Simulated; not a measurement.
# SnK2I6, a composed functional: a self-consistent calculation at fixed positions

Program: an electronic-structure code (development build), plane waves with its own PAW datasets. The cell is a known structure type with other elements put in, then strained and with its atoms displaced. It was generated, and needn't be a real material.

## Input

Lengths are in Å, energies in eV and positions fractional. Keys for the starting density, mixing and convergence are left out.

```yaml
crystal:
  lattice:
    - [-0.161665, 5.921157, 5.493862]
    - [5.662071, -0.045126, 5.377323]
    - [5.703757, 5.846304, -0.086812]
  atoms:
    - { symbol: Sn, position: [0.017795, 0.989382, 0.015201] }
    - { symbol: K, position: [0.26985, 0.209044, 0.237241] }
    - { symbol: K, position: [0.760205, 0.74985, 0.716534] }
    - { symbol: I, position: [0.728756, 0.296206, 0.231501] }
    - { symbol: I, position: [0.262954, 0.733647, 0.244248] }
    - { symbol: I, position: [0.23941, 0.751312, 0.754886] }
    - { symbol: I, position: [0.749908, 0.233896, 0.787391] }
    - { symbol: I, position: [0.253481, 0.230358, 0.757904] }
    - { symbol: I, position: [0.747618, 0.764262, 0.253655] }
kpoints:
  mp_grid: { grid: [2, 2, 2], shift: [0, 0, 0] }
magnetization:
  spin_polarized: false
scf:
  occupations: { method: fermi_dirac, width: 0.0133 }
hamiltonian:
  pseudopotentials: { kind: paw }
  xc: { exchange: pbe, correlation: pbe, exx: { coeff: 0.377 } }
basis:
  ecutwfc: 420
```

## Result

The hybrid ran on the mesh above. Its free energy and density were then corrected to a 3×3×3 mesh, by adding the change that a PBE run showed between the two meshes.

- Free energy: -54227.7174 eV per cell, -6025.3019 eV per atom (its zero depends on the PAW datasets)
- Valence electrons: 134
- k-points at the start of the run: 8
- Spin: not polarised

Electrons near each atom are the smooth valence density's integral over a sphere (radii in Å: Sn 1.40, K 1.40, I 1.40). The spheres may overlap, only waves up to 11 Å⁻¹ are summed, and the values aren't ionic charges.

| Atom | Electrons |
|---|---|
| Sn 1 | 12.12 |
| K 2 | 7.78 |
| K 3 | 7.78 |
| I 4 | 15.11 |
| I 5 | 15.12 |
| I 6 | 15.13 |
| I 7 | 15.13 |
| I 8 | 15.16 |
| I 9 | 15.13 |

Long-wave Fourier components of the smooth valence density, as its integral over the cell times exp(-iG·r), in electrons:

| h k l | d, Å | Re | Im |
|---|---|---|---|
| 1 0 0 | 6.727 | 8.80 | -1.21 |
| 0 0 1 | 6.617 | 17.7 | -1.57 |
| 0 1 0 | 6.539 | 12.9 | 1.64 |
| 1 1 1 | 6.476 | 15.5 | -1.82 |
| 1 0 1 | 5.905 | 26.0 | 3.90 |
| 0 1 1 | 5.760 | 26.3 | -1.69 |
| 1 1 0 | 5.476 | 25.7 | -1.04 |
| 1 -1 0 | 4.166 | -2.57 | -7.73 |
| 1 1 2 | 4.082 | -3.10 | 2.61 |
| 1 0 -1 | 4.042 | -3.66 | -3.96 |
| 2 1 1 | 4.025 | -3.20 | 3.52 |
| 0 1 -1 | 4.006 | -3.28 | -9.49 |
| 1 2 1 | 3.899 | -2.69 | 8.43 |
| 2 0 1 | 3.565 | 4.68 | -3.39 |

This state isn't known to be the ground state.
